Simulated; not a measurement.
# Sr2V2O6, r2SCAN: a self-consistent calculation at fixed positions

Program: an electronic-structure code (development build), plane waves with its own PAW datasets. The cell matches entry 1512117 of the Crystallography Open Database, at 1.024 times its volume per atom.

## Input

Lengths are in Å, energies in eV and positions fractional. Keys for the starting density, mixing and convergence are left out.

```yaml
crystal:
  lattice:
    - [3.87070746, 3.87070746, 0.0]
    - [3.87070746, -3.87070746, 0.0]
    - [0.0, 0.0, 3.87070746]
  atoms:
    - { symbol: Sr, position: [0.0, 0.5, 0.5] }
    - { symbol: Sr, position: [0.5, 0.0, 0.5] }
    - { symbol: V, position: [0.0, 0.0, 0.0] }
    - { symbol: V, position: [0.5, 0.5, 0.0] }
    - { symbol: O, position: [0.25, 0.25, 0.0] }
    - { symbol: O, position: [0.75, 0.75, 0.0] }
    - { symbol: O, position: [0.25, 0.75, 0.0] }
    - { symbol: O, position: [0.75, 0.25, 0.0] }
    - { symbol: O, position: [0.0, 0.0, 0.5] }
    - { symbol: O, position: [0.5, 0.5, 0.5] }
kpoints:
  mp_grid: { grid: [4, 4, 5], shift: [0.0, 0.0, 0.0] }
magnetization:
  spin_polarized: true
scf:
  occupations: { method: fermi_dirac }
hamiltonian:
  pseudopotentials: { kind: paw }
  xc: r2scan
total_charge: 2
basis:
  ecutwfc: 500
```

## Result

- Free energy: -16392.4336 eV per cell, -1639.2434 eV per atom (its zero depends on the PAW datasets)
- Energy extrapolated to zero smearing: -16392.4175 eV per cell
- Valence electrons: 80
- k-points at the start of the run: 18
- Spin: collinear, with every site's spin moment under 0.01 μB

Electrons near each atom are the smooth valence density's integral over a sphere (radii in Å: Sr 1.40, V 1.40, O 0.95). The spheres may overlap, only waves up to 11 Å⁻¹ are summed, and the values aren't ionic charges.

| Atom | Electrons |
|---|---|
| Sr 1 | 7.97 |
| Sr 2 | 7.97 |
| V 3 | 13.01 |
| V 4 | 13.01 |
| O 5 | 5.65 |
| O 6 | 5.65 |
| O 7 | 5.65 |
| O 8 | 5.65 |
| O 9 | 5.65 |
| O 10 | 5.65 |

Long-wave Fourier components of the smooth valence density, as its integral over the cell times exp(-iG·r), in electrons:

| h k l | d, Å | Re | Im |
|---|---|---|---|
| 1 1 0 | 3.871 | 16.8 | 0.00 |
| 0 0 1 | 3.871 | 16.8 | 0.00 |
| 1 -1 0 | 3.871 | 16.8 | 0.00 |
| 0 2 0 | 2.737 | 14.9 | 0.00 |
| 1 1 1 | 2.737 | 14.9 | 0.00 |
| 1 1 -1 | 2.737 | 14.9 | 0.00 |
| 1 -1 1 | 2.737 | 14.9 | 0.00 |
| 1 -1 -1 | 2.737 | 14.9 | 0.00 |
| 2 0 0 | 2.737 | 14.9 | 0.00 |
| 0 2 1 | 2.235 | -14.2 | 0.00 |
| 0 2 -1 | 2.235 | -14.2 | 0.00 |
| 2 0 1 | 2.235 | -14.2 | 0.00 |
| 2 0 -1 | 2.235 | -14.2 | 0.00 |
| 2 2 0 | 1.935 | 32.1 | 0.00 |

This state isn't known to be the ground state.
